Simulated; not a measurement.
# Br2H2Sc2, BLYP: a self-consistent calculation at fixed positions

Program: an electronic-structure code (development build), plane waves with its own PAW datasets. The cell is a known structure type with other elements put in, then strained and with its atoms displaced. It was generated, and needn't be a real material.

## Input

Lengths are in Å, energies in eV and positions fractional. Keys for the starting density, mixing and convergence are left out.

```yaml
crystal:
  lattice:
    - [3.493566, 0.073289, -0.019447]
    - [0.081625, 3.958739, 0.033591]
    - [-0.047653, 0.073904, 8.439226]
  atoms:
    - { symbol: Br, position: [0.255742, 0.26521, 0.154071] }
    - { symbol: Br, position: [0.717007, 0.759731, 0.834169] }
    - { symbol: H, position: [0.744149, 0.771912, 0.443827] }
    - { symbol: H, position: [0.206576, 0.264779, 0.536758] }
    - { symbol: Sc, position: [0.777849, 0.216685, 0.400342] }
    - { symbol: Sc, position: [0.257797, 0.713134, 0.587812] }
kpoints:
  mp_grid: { grid: [5, 5, 2], shift: [0.0, 0.5, 0.5] }
magnetization:
  spin_polarized: false
scf:
  occupations: { method: gaussian, width: 0.013 }
  lower_state_search: "off"
hamiltonian:
  pseudopotentials: { kind: paw }
  xc: blyp
basis:
  ecutwfc: 420
```

## Result

- Free energy: -9909.8033 eV per cell, -1651.6339 eV per atom (its zero depends on the PAW datasets)
- Energy extrapolated to zero smearing: -9909.8026 eV per cell
- Valence electrons: 38
- k-points at the start of the run: 25
- Spin: not polarised

Electrons near each atom are the smooth valence density's integral over a sphere (radii in Å: Br 1.40, H 0.66, Sc 1.40). The spheres may overlap, only waves up to 11 Å⁻¹ are summed, and the values aren't ionic charges.

| Atom | Electrons |
|---|---|
| Br 1 | 6.09 |
| Br 2 | 6.09 |
| H 3 | 0.75 |
| H 4 | 0.75 |
| Sc 5 | 9.71 |
| Sc 6 | 9.66 |

Long-wave Fourier components of the smooth valence density, as its integral over the cell times exp(-iG·r), in electrons:

| h k l | d, Å | Re | Im |
|---|---|---|---|
| 0 0 1 | 8.438 | -11.7 | -0.48 |
| 0 0 2 | 4.219 | 3.70 | 0.34 |
| 0 1 0 | 3.956 | -0.27 | -0.05 |
| 0 1 1 | 3.606 | -13.8 | -1.78 |
| 0 1 -1 | 3.558 | 13.7 | 0.87 |
| 1 0 0 | 3.491 | 0.20 | -0.15 |
| 1 0 -1 | 3.239 | -3.49 | 1.39 |
| 1 0 1 | 3.213 | 0.97 | -1.16 |
| 0 1 2 | 2.911 | 5.36 | 3.36 |
| 0 1 -2 | 2.861 | -5.81 | -2.60 |
| 0 0 3 | 2.813 | -3.77 | -0.47 |
| 1 0 -2 | 2.705 | 16.0 | -1.92 |
| 1 0 2 | 2.674 | -14.5 | -0.41 |
| 1 1 0 | 2.673 | 5.56 | 1.09 |

This state isn't known to be the ground state.
